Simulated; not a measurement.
# Rb2PdCl5, PBE: a self-consistent calculation at fixed positions

Program: an electronic-structure code (development build), plane waves with its own PAW datasets. The cell is a crystal's, with a point defect. It was generated, and needn't be a real material.

## Input

Lengths are in Å, energies in eV and positions fractional. Keys for the starting density, mixing and convergence are left out.

```yaml
crystal:
  lattice:
    - [-0.006947, 5.04285, 4.960235]
    - [5.020912, -0.016556, 4.969844]
    - [5.016095, 5.047643, -0.01174]
  atoms:
    - { symbol: Rb, position: [0.244342, 0.254347, 0.253779] }
    - { symbol: Rb, position: [0.751352, 0.744341, 0.752781] }
    - { symbol: Pd, position: [0.005862, 0.008294, 0.999039] }
    - { symbol: Cl, position: [0.76745, 0.240543, 0.237898] }
    - { symbol: Cl, position: [0.237581, 0.77112, 0.752657] }
    - { symbol: Cl, position: [0.764046, 0.240572, 0.758649] }
    - { symbol: Cl, position: [0.236757, 0.240287, 0.760692] }
    - { symbol: Cl, position: [0.748688, 0.765725, 0.234847] }
kpoints:
  mp_grid: { grid: [3, 3, 3], shift: [0.5, 0.0, 0.5] }
magnetization:
  spin_polarized: false
scf:
  occupations: { method: fermi_dirac }
  lower_state_search: "off"
hamiltonian:
  pseudopotentials: { kind: paw }
  xc: pbe
basis:
  ecutwfc: 420
```

## Result

- Free energy: -18914.4733 eV per cell, -2364.3092 eV per atom (its zero depends on the PAW datasets)
- Energy extrapolated to zero smearing: -18914.4105 eV per cell
- Valence electrons: 71
- k-points at the start of the run: 14
- Spin: not polarised

Electrons near each atom are the smooth valence density's integral over a sphere (radii in Å: Rb 1.40, Pd 1.40, Cl 1.28). The spheres may overlap, only waves up to 11 Å⁻¹ are summed, and the values aren't ionic charges.

| Atom | Electrons |
|---|---|
| Rb 1 | 7.44 |
| Rb 2 | 7.44 |
| Pd 3 | 17.21 |
| Cl 4 | 6.18 |
| Cl 5 | 6.16 |
| Cl 6 | 6.15 |
| Cl 7 | 6.21 |
| Cl 8 | 6.15 |

Long-wave Fourier components of the smooth valence density, as its integral over the cell times exp(-iG·r), in electrons:

| h k l | d, Å | Re | Im |
|---|---|---|---|
| 0 1 0 | 5.803 | 17.7 | -6.82 |
| 0 0 1 | 5.795 | 17.5 | 6.09 |
| 1 0 0 | 5.788 | 18.0 | 5.42 |
| 1 1 1 | 5.777 | 17.3 | 4.71 |
| 1 0 1 | 5.053 | 18.8 | 1.22 |
| 0 1 1 | 5.022 | 7.60 | -0.44 |
| 1 1 0 | 4.971 | 7.49 | -2.60 |
| 1 -1 0 | 3.566 | 18.8 | 1.32 |
| 1 1 2 | 3.558 | 18.6 | -0.21 |
| 0 1 -1 | 3.551 | 18.6 | -1.29 |
| 2 1 1 | 3.536 | 18.5 | -1.76 |
| 1 0 -1 | 3.534 | 10.1 | -0.24 |
| 1 2 1 | 3.532 | 9.98 | -1.52 |
| 1 -1 1 | 3.046 | 13.3 | -3.25 |

This state isn't known to be the ground state.
